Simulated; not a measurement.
# HfIn2Ge2, PBE: a self-consistent calculation at fixed positions

Program: an electronic-structure code (development build), plane waves with its own PAW datasets. The cell is a known structure type with other elements put in, then strained and with its atoms displaced. It was generated, and needn't be a real material.

## Input

Lengths are in Å, energies in eV and positions fractional. Keys for the starting density, mixing and convergence are left out.

```yaml
crystal:
  lattice:
    - [-0.185238, 4.61768, 0.01727]
    - [4.50443, -0.185238, 0.008156]
    - [2.148839, 2.193444, -5.961716]
  atoms:
    - { symbol: Hf, position: [0.953501, 0.954657, 0.021018] }
    - { symbol: In, position: [0.716708, 0.278015, 0.4879] }
    - { symbol: In, position: [0.212567, 0.775863, 0.496413] }
    - { symbol: Ge, position: [0.369724, 0.318396, 0.306757] }
    - { symbol: Ge, position: [0.691334, 0.622188, 0.670237] }
kpoints:
  mp_grid: { grid: [4, 4, 3], shift: [0.0, 0.5, 0.0] }
magnetization:
  spin_polarized: false
scf:
  occupations: { method: cold, width: 0.0213 }
  lower_state_search: "off"
hamiltonian:
  pseudopotentials: { kind: paw }
  xc: pbe
basis:
  ecutwfc: 420
```

## Result

- Free energy: -35499.3829 eV per cell, -7099.8766 eV per atom (its zero depends on the PAW datasets)
- Energy extrapolated to zero smearing: -35499.3830 eV per cell
- Valence electrons: 80
- k-points at the start of the run: 24
- Spin: not polarised

Electrons near each atom are the smooth valence density's integral over a sphere (radii in Å: Hf 1.40, In 1.40, Ge 1.40). The spheres may overlap, only waves up to 11 Å⁻¹ are summed, and the values aren't ionic charges.

| Atom | Electrons |
|---|---|
| Hf 1 | 23.49 |
| In 2 | 11.88 |
| In 3 | 11.84 |
| Ge 4 | 13.26 |
| Ge 5 | 13.33 |

Long-wave Fourier components of the smooth valence density, as its integral over the cell times exp(-iG·r), in electrons:

| h k l | d, Å | Re | Im |
|---|---|---|---|
| 0 0 1 | 5.974 | -9.72 | -4.88 |
| 1 0 0 | 4.309 | 8.11 | 8.38 |
| 1 0 1 | 4.287 | 8.16 | 4.88 |
| 0 1 0 | 4.211 | 6.61 | 3.39 |
| 0 1 1 | 4.200 | 8.83 | 0.24 |
| 1 -1 0 | 3.355 | 22.2 | -13.8 |
| 1 1 1 | 3.093 | 20.1 | 7.33 |
| 1 0 -1 | 3.024 | 33.7 | 2.00 |
| 1 0 2 | 3.001 | 35.7 | -0.65 |
| 0 0 2 | 2.987 | 19.0 | -4.87 |
| 0 1 -1 | 2.987 | 35.0 | 9.05 |
| 0 1 2 | 2.974 | 35.9 | 6.54 |
| 1 -1 -1 | 2.929 | 22.6 | 11.3 |
| 1 -1 1 | 2.922 | 23.4 | 6.32 |

This state isn't known to be the ground state.
